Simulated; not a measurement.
# BaY2NiO5, r2SCAN +U: a self-consistent calculation at fixed positions

Program: an electronic-structure code (development build), plane waves with its own PAW datasets. The cell is strained, with displaced atoms. It was generated, and needn't be a real material.

## Input

Lengths are in Å, energies in eV and positions fractional. Keys for the starting density, mixing and convergence are left out.

```yaml
crystal:
  lattice:
    - [0.04014, 5.803505, 0.057605]
    - [3.725702, 0.026205, 0.081704]
    - [1.75993, 2.858245, -5.829711]
  atoms:
    - { symbol: Ba, position: [0.508825, 0.988765, 0.005174] }
    - { symbol: "Y", position: [0.245502, 0.191438, 0.582452] }
    - { symbol: "Y", position: [0.817965, 0.684964, 0.38319] }
    - { symbol: Ni, position: [0.992079, 0.50989, 0.00671] }
    - { symbol: O, position: [0.400913, 0.650769, 0.722117] }
    - { symbol: O, position: [0.892233, 0.660203, 0.679083] }
    - { symbol: O, position: [0.609955, 0.363916, 0.288338] }
    - { symbol: O, position: [0.089992, 0.365464, 0.300515] }
    - { symbol: O, position: [0.055042, 0.996543, 0.980729] }
kpoints:
  mp_grid: { grid: [4, 5, 3], shift: [0.5, 0.0, 0.5] }
magnetization:
  spin_polarized: true
scf:
  occupations: { method: gaussian, width: 0.2191 }
hamiltonian:
  pseudopotentials: { kind: paw }
  xc: r2scan
  hubbard: { projectors: atomic, sites: [{ species: Ni, l: d, u_eff: 2.64 }] }
total_charge: 1
basis:
  ecutwfc: 500
```

## Result

- Free energy: -22393.5871 eV per cell, -2488.1763 eV per atom (its zero depends on the PAW datasets)
- Energy extrapolated to zero smearing: -22393.5674 eV per cell
- Valence electrons: 79
- k-points at the start of the run: 30
- Spin: collinear
- Total spin moment of the cell: about 1.0 μB

Electrons near each atom are the smooth valence density's integral over a sphere (radii in Å: Ba 1.40, Y 1.40, Ni 1.38, O 0.95). The spheres may overlap, only waves up to 11 Å⁻¹ are summed, and the values aren't ionic charges. The spin moments are the program's own, from other spheres that don't overlap.

| Atom | Electrons | Spin moment, μB |
|---|---|---|
| Ba 1 | 7.31 | 0.00 |
| Y 2 | 8.85 | 0.01 |
| Y 3 | 9.38 | 0.00 |
| Ni 4 | 17.71 | 1.40 |
| O 5 | 5.58 | -0.22 |
| O 6 | 5.56 | -0.24 |
| O 7 | 5.74 | 0.03 |
| O 8 | 5.74 | 0.00 |
| O 9 | 5.75 | -0.09 |

Eigenvalues of the Hubbard occupation matrices (spin up; spin down):

- Ni 4 3d: 0.91 0.99 0.99 1.00 1.00; 0.19 0.32 0.99 0.99 1.00

Long-wave Fourier components of the smooth valence density, as its integral over the cell times exp(-iG·r), in electrons:

| h k l | d, Å | Re | Im |
|---|---|---|---|
| 0 0 1 | 5.894 | 8.76 | -1.99 |
| 1 0 0 | 5.246 | 18.4 | -0.57 |
| 1 0 1 | 5.167 | 20.1 | -2.89 |
| 0 1 0 | 3.594 | -17.4 | 2.01 |
| 0 1 1 | 3.507 | -9.79 | 6.56 |
| 1 0 -1 | 3.283 | 3.84 | 1.80 |
| 1 0 2 | 3.225 | 7.64 | -1.40 |
| 1 1 1 | 3.153 | -1.96 | 2.86 |
| 1 -1 0 | 3.115 | -3.97 | -8.69 |
| 0 0 2 | 2.947 | 9.33 | 0.24 |
| 2 0 1 | 2.901 | 11.9 | -5.63 |
| 1 1 0 | 2.835 | -21.4 | -3.55 |
| 1 -1 1 | 2.783 | -20.2 | 4.39 |
| 0 1 -1 | 2.762 | 5.03 | -2.83 |

This state isn't known to be the ground state.
